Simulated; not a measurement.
# Be2V4O8, PBE +U: a self-consistent calculation at fixed positions

Program: an electronic-structure code (development build), plane waves with its own PAW datasets. The cell is a known structure type with other elements put in, at an estimated volume. It was generated, and needn't be a real material.

## Input

Lengths are in Å, energies in eV and positions fractional. Keys for the starting density, mixing and convergence are left out.

```yaml
crystal:
  lattice:
    - [0.0, 4.20022706, 4.20022706]
    - [4.20022706, 0.0, 4.20022706]
    - [4.20022706, 4.20022706, 0.0]
  atoms:
    - { symbol: Be, position: [0.0, 0.0, 0.0] }
    - { symbol: Be, position: [0.25, 0.25, 0.25] }
    - { symbol: V, position: [0.625, 0.625, 0.625], spin: 2.0 }
    - { symbol: V, position: [0.125, 0.625, 0.625], spin: 2.0 }
    - { symbol: V, position: [0.625, 0.625, 0.125], spin: 2.0 }
    - { symbol: V, position: [0.625, 0.125, 0.625], spin: 2.0 }
    - { symbol: O, position: [0.386, 0.386, 0.386] }
    - { symbol: O, position: [0.408, 0.864, 0.864] }
    - { symbol: O, position: [0.386, 0.386, 0.842] }
    - { symbol: O, position: [0.864, 0.408, 0.864] }
    - { symbol: O, position: [0.842, 0.386, 0.386] }
    - { symbol: O, position: [0.864, 0.864, 0.864] }
    - { symbol: O, position: [0.386, 0.842, 0.386] }
    - { symbol: O, position: [0.864, 0.864, 0.408] }
kpoints:
  mp_grid: { grid: [4, 4, 4], shift: [0.0, 0.0, 0.0] }
magnetization:
  spin_polarized: true
scf:
  occupations: { method: gaussian, width: 0.1566 }
  lower_state_search: full
hamiltonian:
  pseudopotentials: { kind: paw }
  xc: pbe
  hubbard:
    projectors: all-electron-ortho-atomic
    sites: [{ species: V, l: d, u: 5.21, j: 0.91 }]
total_charge: 1
basis:
  ecutwfc: 420
```

## Result

- Free energy: -16383.8280 eV per cell, -1170.2734 eV per atom (its zero depends on the PAW datasets)
- Energy extrapolated to zero smearing: -16383.8280 eV per cell
- Valence electrons: 103
- k-points at the start of the run: 36 (the crystal's symmetry wasn't imposed)
- Spin: collinear
- Total spin moment of the cell: about 3.0 μB

Electrons near each atom are the smooth valence density's integral over a sphere (radii in Å: Be 1.31, V 1.40, O 0.95). The spheres may overlap, only waves up to 11 Å⁻¹ are summed, and the values aren't ionic charges. The spin moments are the program's own, from other spheres that don't overlap.

| Atom | Electrons | Spin moment, μB |
|---|---|---|
| Be 1 | 1.59 | 0.01 |
| Be 2 | 1.59 | 0.01 |
| V 3 | 12.75 | 1.47 |
| V 4 | 12.76 | -1.48 |
| V 5 | 12.64 | 0.93 |
| V 6 | 12.75 | 1.48 |
| O 7 | 5.73 | -0.01 |
| O 8 | 5.73 | 0.00 |
| O 9 | 5.74 | 0.00 |
| O 10 | 5.73 | -0.02 |
| O 11 | 5.73 | 0.00 |
| O 12 | 5.73 | -0.01 |
| O 13 | 5.73 | -0.02 |
| O 14 | 5.74 | 0.00 |

Long-wave Fourier components of the smooth valence density, as its integral over the cell times exp(-iG·r), in electrons:

| h k l | d, Å | Re | Im |
|---|---|---|---|
| 0 0 1 | 4.850 | -17.0 | 17.0 |
| 0 1 0 | 4.850 | -17.0 | 17.0 |
| 1 0 0 | 4.850 | -17.0 | 17.0 |
| 1 1 1 | 4.850 | -16.9 | -16.9 |
| 0 1 1 | 4.200 | 0.00 | -0.13 |
| 1 0 1 | 4.200 | 0.00 | -0.10 |
| 1 1 0 | 4.200 | 0.00 | 0.13 |
| 0 1 -1 | 2.970 | 1.58 | 0.00 |
| 1 0 -1 | 2.970 | 1.59 | 0.00 |
| 1 1 2 | 2.970 | 1.55 | 0.00 |
| 1 2 1 | 2.970 | 1.37 | 0.00 |
| 1 -1 0 | 2.970 | 1.31 | 0.00 |
| 2 1 1 | 2.970 | 1.37 | 0.00 |
| 0 1 2 | 2.533 | 9.44 | 9.44 |

This state isn't known to be the ground state.
